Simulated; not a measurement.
# CeZn2Mg, PBE: a self-consistent calculation at fixed positions

Program: an electronic-structure code (development build), plane waves with its own PAW datasets. The cell matches entry 2214423 of the Crystallography Open Database, at 0.991 times its volume per atom.

## Input

Lengths are in Å, energies in eV and positions fractional. Keys for the starting density, mixing and convergence are left out.

```yaml
crystal:
  lattice:
    - [0.0, 3.506703, 3.506703]
    - [3.506703, 0.0, 3.506703]
    - [3.506703, 3.506703, 0.0]
  atoms:
    - { symbol: Ce, position: [0.0, 0.0, 0.0] }
    - { symbol: Zn, position: [0.25, 0.25, 0.25] }
    - { symbol: Zn, position: [0.75, 0.75, 0.75] }
    - { symbol: Mg, position: [0.5, 0.5, 0.5] }
kpoints:
  mp_grid: { grid: [5, 5, 5], shift: [0.0, 0.0, 0.0] }
magnetization:
  spin_polarized: false
scf:
  occupations: { method: fermi_dirac }
  lower_state_search: "off"
hamiltonian:
  pseudopotentials: { kind: paw }
  xc: pbe
basis:
  ecutwfc: 420
```

## Result

- Free energy: -15138.6744 eV per cell, -3784.6686 eV per atom (its zero depends on the PAW datasets)
- Energy extrapolated to zero smearing: -15138.5730 eV per cell
- Valence electrons: 46
- k-points at the start of the run: 10
- Spin: not polarised

Electrons near each atom are the smooth valence density's integral over a sphere (radii in Å: Ce 1.40, Zn 1.40, Mg 1.40). The spheres may overlap, only waves up to 11 Å⁻¹ are summed, and the values aren't ionic charges.

| Atom | Electrons |
|---|---|
| Ce 1 | 9.31 |
| Zn 2 | 11.17 |
| Zn 3 | 11.17 |
| Mg 4 | 8.85 |

Long-wave Fourier components of the smooth valence density, as its integral over the cell times exp(-iG·r), in electrons:

| h k l | d, Å | Re | Im |
|---|---|---|---|
| 0 0 1 | 4.049 | -1.20 | 0.00 |
| 0 1 0 | 4.049 | -1.20 | 0.00 |
| 1 0 0 | 4.049 | -1.20 | 0.00 |
| 1 1 1 | 4.049 | -1.20 | 0.00 |
| 0 1 1 | 3.507 | -4.98 | 0.00 |
| 1 0 1 | 3.507 | -4.98 | 0.00 |
| 1 1 0 | 3.507 | -4.98 | 0.00 |
| 0 1 -1 | 2.480 | 24.4 | 0.00 |
| 1 0 -1 | 2.480 | 24.4 | 0.00 |
| 1 1 2 | 2.480 | 24.4 | 0.00 |
| 1 2 1 | 2.480 | 24.4 | 0.00 |
| 1 -1 0 | 2.480 | 24.4 | 0.00 |
| 2 1 1 | 2.480 | 24.4 | 0.00 |
| 0 1 2 | 2.115 | -3.99 | 0.00 |

This state isn't known to be the ground state.
